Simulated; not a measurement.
# Fe2O6Bi2, PBE +U: a self-consistent calculation at fixed positions

Program: an electronic-structure code (development build), plane waves with its own PAW datasets. The cell matches entry 1531017 of the Crystallography Open Database, at 1.030 times its volume per atom.

## Input

Lengths are in Å, energies in eV and positions fractional. Keys for the starting density, mixing and convergence are left out.

```yaml
crystal:
  lattice:
    - [7.98248017, 0.0, 0.0]
    - [0.02786395, 3.99113909, 0.0]
    - [0.02786395, 0.02767206, 3.9910482]
  atoms:
    - { symbol: Fe, position: [0.25, 0.5, 0.5], spin: 4.0 }
    - { symbol: Fe, position: [0.75, 0.5, 0.5], spin: 4.0 }
    - { symbol: O, position: [0.0, 0.5, 0.5] }
    - { symbol: O, position: [0.5, 0.5, 0.5] }
    - { symbol: O, position: [0.25, 0.0, 0.5] }
    - { symbol: O, position: [0.75, 0.0, 0.5] }
    - { symbol: O, position: [0.25, 0.5, 0.0] }
    - { symbol: O, position: [0.75, 0.5, 0.0] }
    - { symbol: Bi, position: [0.0, 0.0, 0.0] }
    - { symbol: Bi, position: [0.5, 0.0, 0.0] }
kpoints:
  mp_grid: { grid: [3, 5, 5], shift: [0.5, 0.5, 0.5] }
magnetization:
  spin_polarized: true
scf:
  occupations: { method: fermi_dirac, width: 0.0664 }
hamiltonian:
  pseudopotentials: { kind: paw }
  xc: pbe
  hubbard:
    projectors: all-electron-ortho-atomic
    sites: [{ species: Fe, l: d, u_eff: 4.32 }]
basis:
  ecutwfc: 420
```

## Result

- Free energy: -37149.9216 eV per cell, -3714.9922 eV per atom (its zero depends on the PAW datasets)
- Energy extrapolated to zero smearing: -37149.9149 eV per cell
- Valence electrons: 98
- k-points at the start of the run: 38 (the crystal's symmetry wasn't imposed)
- Spin: collinear
- Total spin moment of the cell: about 0.0 μB

Electrons near each atom are the smooth valence density's integral over a sphere (radii in Å: Fe 1.40, O 0.95, Bi 1.40). The spheres may overlap, only waves up to 11 Å⁻¹ are summed, and the values aren't ionic charges. The spin moments are the program's own, from other spheres that don't overlap.

| Atom | Electrons | Spin moment, μB |
|---|---|---|
| Fe 1 | 15.93 | -3.91 |
| Fe 2 | 15.93 | 3.91 |
| O 3 | 5.63 | 0.00 |
| O 4 | 5.63 | 0.00 |
| O 5 | 5.64 | -0.16 |
| O 6 | 5.64 | 0.16 |
| O 7 | 5.64 | -0.16 |
| O 8 | 5.64 | 0.16 |
| Bi 9 | 12.32 | 0.00 |
| Bi 10 | 12.32 | 0.00 |

Long-wave Fourier components of the smooth valence density, as its integral over the cell times exp(-iG·r), in electrons:

| h k l | d, Å | Re | Im |
|---|---|---|---|
| 0 0 1 | 3.991 | -16.0 | 0.00 |
| 2 0 0 | 3.991 | -16.0 | 0.00 |
| 0 1 0 | 3.991 | -16.0 | 0.00 |
| 2 0 1 | 2.832 | 27.5 | 0.00 |
| 0 1 1 | 2.832 | 27.5 | 0.00 |
| 2 1 0 | 2.832 | 27.5 | 0.00 |
| 2 0 -1 | 2.812 | 27.4 | 0.00 |
| 2 -1 0 | 2.812 | 27.4 | 0.00 |
| 0 1 -1 | 2.812 | 27.4 | 0.00 |
| 2 1 1 | 2.320 | 14.2 | 0.00 |
| 2 -1 -1 | 2.299 | 14.0 | 0.00 |
| 2 1 -1 | 2.299 | 14.0 | 0.00 |
| 2 -1 1 | 2.299 | 14.0 | 0.00 |
| 0 0 2 | 1.996 | 43.5 | 0.00 |

This state isn't known to be the ground state.
